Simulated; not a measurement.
# Pd3Sn, HSE06: a self-consistent calculation at fixed positions

Program: an electronic-structure code (development build), plane waves with its own PAW datasets. The cell matches entry 1522849 of the Crystallography Open Database, at 1.037 times its volume per atom.

## Input

Lengths are in Å, energies in eV and positions fractional. Keys for the starting density, mixing and convergence are left out.

```yaml
crystal:
  lattice:
    - [4.119175, 0.0, 0.0]
    - [0.0, 4.119175, 0.0]
    - [0.0, 0.0, 3.764946]
  atoms:
    - { symbol: Pd, position: [0.0, 0.5, 0.5] }
    - { symbol: Pd, position: [0.5, 0.0, 0.5] }
    - { symbol: Sn, position: [0.0, 0.0, 0.0] }
    - { symbol: Pd, position: [0.5, 0.5, 0.0] }
kpoints:
  mp_grid: { grid: [3, 3, 4], shift: [0, 0, 0] }
magnetization:
  spin_polarized: false
scf:
  occupations: { method: fermi_dirac }
hamiltonian:
  pseudopotentials: { kind: paw }
  xc: hse06
basis:
  ecutwfc: 420
```

## Result

The hybrid ran on the mesh above. Its free energy and density were then corrected to a 5×5×5 mesh, by adding the change that a PBE run showed between the two meshes.

- Free energy: -26956.7048 eV per cell, -6739.1762 eV per atom (its zero depends on the PAW datasets)
- Valence electrons: 68
- k-points at the start of the run: 9
- Spin: not polarised

Electrons near each atom are the smooth valence density's integral over a sphere (radii in Å: Pd 1.40, Sn 1.40). The spheres may overlap, only waves up to 11 Å⁻¹ are summed, and the values aren't ionic charges.

| Atom | Electrons |
|---|---|
| Pd 1 | 17.43 |
| Pd 2 | 17.43 |
| Sn 3 | 12.28 |
| Pd 4 | 17.41 |

Long-wave Fourier components of the smooth valence density, as the integral over the cell of the density times exp(-iG·r), in electrons:

| h k l | d, Å | Re | Im |
|---|---|---|---|
| 0 1 0 | 4.119 | -4.11 | 0.00 |
| 1 0 0 | 4.119 | -4.11 | 0.00 |
| 0 0 1 | 3.765 | -3.99 | 0.00 |
| 1 1 0 | 2.913 | -3.50 | 0.00 |
| 1 -1 0 | 2.913 | -3.50 | 0.00 |
| 0 1 1 | 2.779 | -3.39 | 0.00 |
| 0 1 -1 | 2.779 | -3.39 | 0.00 |
| 1 0 1 | 2.779 | -3.39 | 0.00 |
| 1 0 -1 | 2.779 | -3.39 | 0.00 |
| 1 1 1 | 2.304 | 33.2 | 0.00 |
| 1 1 -1 | 2.304 | 33.2 | 0.00 |
| 1 -1 1 | 2.304 | 33.2 | 0.00 |
| 1 -1 -1 | 2.304 | 33.2 | 0.00 |
| 0 2 0 | 2.060 | 28.7 | 0.00 |

This state isn't known to be the ground state.
